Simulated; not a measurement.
# I3Se2Pb2, r2SCAN: a self-consistent calculation at fixed positions

Program: an electronic-structure code (development build), plane waves with its own PAW datasets. The cell is a known structure type with other elements put in, then strained and with its atoms displaced. It was generated, and needn't be a real material.

## Input

Lengths are in Å, energies in eV and positions fractional. Keys for the starting density, mixing and convergence are left out.

```yaml
crystal:
  lattice:
    - [3.382635, 5.93994, -0.026583]
    - [-3.241411, 5.858404, -0.057922]
    - [-0.020505, -3.974147, 5.615769]
  atoms:
    - { symbol: I, position: [0.983992, 0.036937, 0.510162] }
    - { symbol: I, position: [0.483948, 0.008211, 0.492517] }
    - { symbol: I, position: [0.99167, 0.508516, 0.502433] }
    - { symbol: Se, position: [0.292024, 0.271714, 0.851886] }
    - { symbol: Se, position: [0.704966, 0.699714, 0.160412] }
    - { symbol: Pb, position: [0.484638, 0.526151, 0.51552] }
    - { symbol: Pb, position: [0.991571, 0.981236, 0.972493] }
kpoints:
  mp_grid: { grid: [3, 4, 3], shift: [0.5, 0.0, 0.5] }
magnetization:
  spin_polarized: false
scf:
  occupations: { method: fermi_dirac, width: 0.0532 }
  lower_state_search: "off"
hamiltonian:
  pseudopotentials: { kind: paw }
  xc: r2scan
basis:
  ecutwfc: 500
```

## Result

- Free energy: -57378.4488 eV per cell, -8196.9213 eV per atom (its zero depends on the PAW datasets)
- Energy extrapolated to zero smearing: -57378.4253 eV per cell
- Valence electrons: 111
- k-points at the start of the run: 19
- Spin: not polarised

Electrons near each atom are the smooth valence density's integral over a sphere (radii in Å: I 1.40, Se 1.40, Pb 1.40). The spheres may overlap, only waves up to 11 Å⁻¹ are summed, and the values aren't ionic charges.

| Atom | Electrons |
|---|---|
| I 1 | 15.14 |
| I 2 | 15.15 |
| I 3 | 15.17 |
| Se 4 | 14.95 |
| Se 5 | 14.95 |
| Pb 6 | 11.85 |
| Pb 7 | 11.81 |

Long-wave Fourier components of the smooth valence density, as its integral over the cell times exp(-iG·r), in electrons:

| h k l | d, Å | Re | Im |
|---|---|---|---|
| 1 1 -1 | 5.589 | 11.4 | 0.45 |
| 0 0 1 | 5.587 | -26.9 | 2.87 |
| 1 0 0 | 5.513 | 6.59 | 0.18 |
| 0 1 0 | 5.384 | 7.49 | -0.65 |
| 1 1 0 | 4.790 | -16.4 | -3.66 |
| 1 0 -1 | 4.786 | -18.2 | -2.85 |
| 0 1 -1 | 4.756 | -17.2 | -1.44 |
| 1 1 -2 | 3.440 | 23.0 | 2.88 |
| 2 1 -1 | 3.417 | 28.3 | 4.07 |
| 1 0 1 | 3.406 | 20.1 | 2.24 |
| 0 1 1 | 3.354 | 20.9 | 3.53 |
| 1 2 -1 | 3.345 | 28.1 | 8.17 |
| 1 -1 0 | 3.311 | 27.7 | 0.48 |
| 2 1 -2 | 2.925 | 18.7 | -0.16 |

This state isn't known to be the ground state.
